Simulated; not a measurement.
# TbS2Rb, PBE +U: a self-consistent calculation at fixed positions

Program: an electronic-structure code (development build), plane waves with its own PAW datasets. The cell is strained, with displaced atoms. It was generated, and needn't be a real material.

## Input

Lengths are in Å, energies in eV and positions fractional. Keys for the starting density, mixing and convergence are left out.

```yaml
crystal:
  lattice:
    - [2.066892, 3.614009, 0.025511]
    - [-1.99521, 3.572624, 0.021658]
    - [-2.011904, 1.227969, 7.691572]
  atoms:
    - { symbol: Tb, position: [0.520785, 0.974644, 0.481735], spin: 6.0 }
    - { symbol: S, position: [0.266335, 0.527127, 0.680556], spin: 0.0 }
    - { symbol: S, position: [0.817244, 0.467383, 0.335325], spin: 0.0 }
    - { symbol: Rb, position: [0.051471, 0.933658, 0.997798], spin: 0.0 }
kpoints:
  mp_grid: { grid: [5, 5, 3], shift: [0.5, 0.5, 0.0] }
magnetization:
  spin_polarized: true
scf:
  occupations: { method: fermi_dirac }
hamiltonian:
  pseudopotentials: { kind: paw }
  xc: pbe
  hubbard:
    projectors: all-electron-ortho-atomic
    sites: [{ species: Tb, l: f, u_eff: 5.74 }]
    double_counting: amf
basis:
  ecutwfc: 420
```

## Result

- Free energy: -15027.4144 eV per cell, -3756.8536 eV per atom (its zero depends on the PAW datasets)
- Energy extrapolated to zero smearing: -15027.4144 eV per cell
- Valence electrons: 40
- k-points at the start of the run: 38
- Spin: collinear, with every site's spin moment under 0.01 μB

Electrons near each atom are the smooth valence density's integral over a sphere (radii in Å: Tb 1.40, S 1.32, Rb 1.40). The spheres may overlap, only waves up to 11 Å⁻¹ are summed, and the values aren't ionic charges.

| Atom | Electrons |
|---|---|
| Tb 1 | 16.80 |
| S 2 | 5.35 |
| S 3 | 5.53 |
| Rb 4 | 7.46 |

Eigenvalues of the Hubbard occupation matrices (spin up; spin down):

- Tb 1 4f: 0.01 0.01 0.02 1.00 1.00 1.00 1.00; 0.01 0.01 0.03 1.00 1.00 1.00 1.00

Long-wave Fourier components of the smooth valence density, as its integral over the cell times exp(-iG·r), in electrons:

| h k l | d, Å | Re | Im |
|---|---|---|---|
| 0 0 1 | 7.685 | -14.5 | -1.53 |
| 0 0 2 | 3.843 | 14.2 | 3.65 |
| 1 1 0 | 3.543 | -7.65 | 0.03 |
| 1 0 0 | 3.529 | -6.87 | -0.21 |
| 0 1 1 | 3.468 | -5.68 | -1.43 |
| 1 1 1 | 3.443 | 11.6 | 4.11 |
| 1 0 -1 | 3.400 | 10.6 | -3.32 |
| 0 1 0 | 3.349 | 10.3 | 3.83 |
| 1 0 1 | 3.044 | 19.9 | -2.88 |
| 1 1 -1 | 3.031 | 20.5 | -1.60 |
| 0 1 2 | 3.002 | 18.2 | 5.78 |
| 1 1 2 | 2.852 | -3.09 | -3.72 |
| 1 0 -2 | 2.810 | -3.24 | 1.97 |
| 0 1 -1 | 2.784 | -4.49 | 1.16 |

This state isn't known to be the ground state. An open f shell has many self-consistent states, and a run often ends in a higher one.
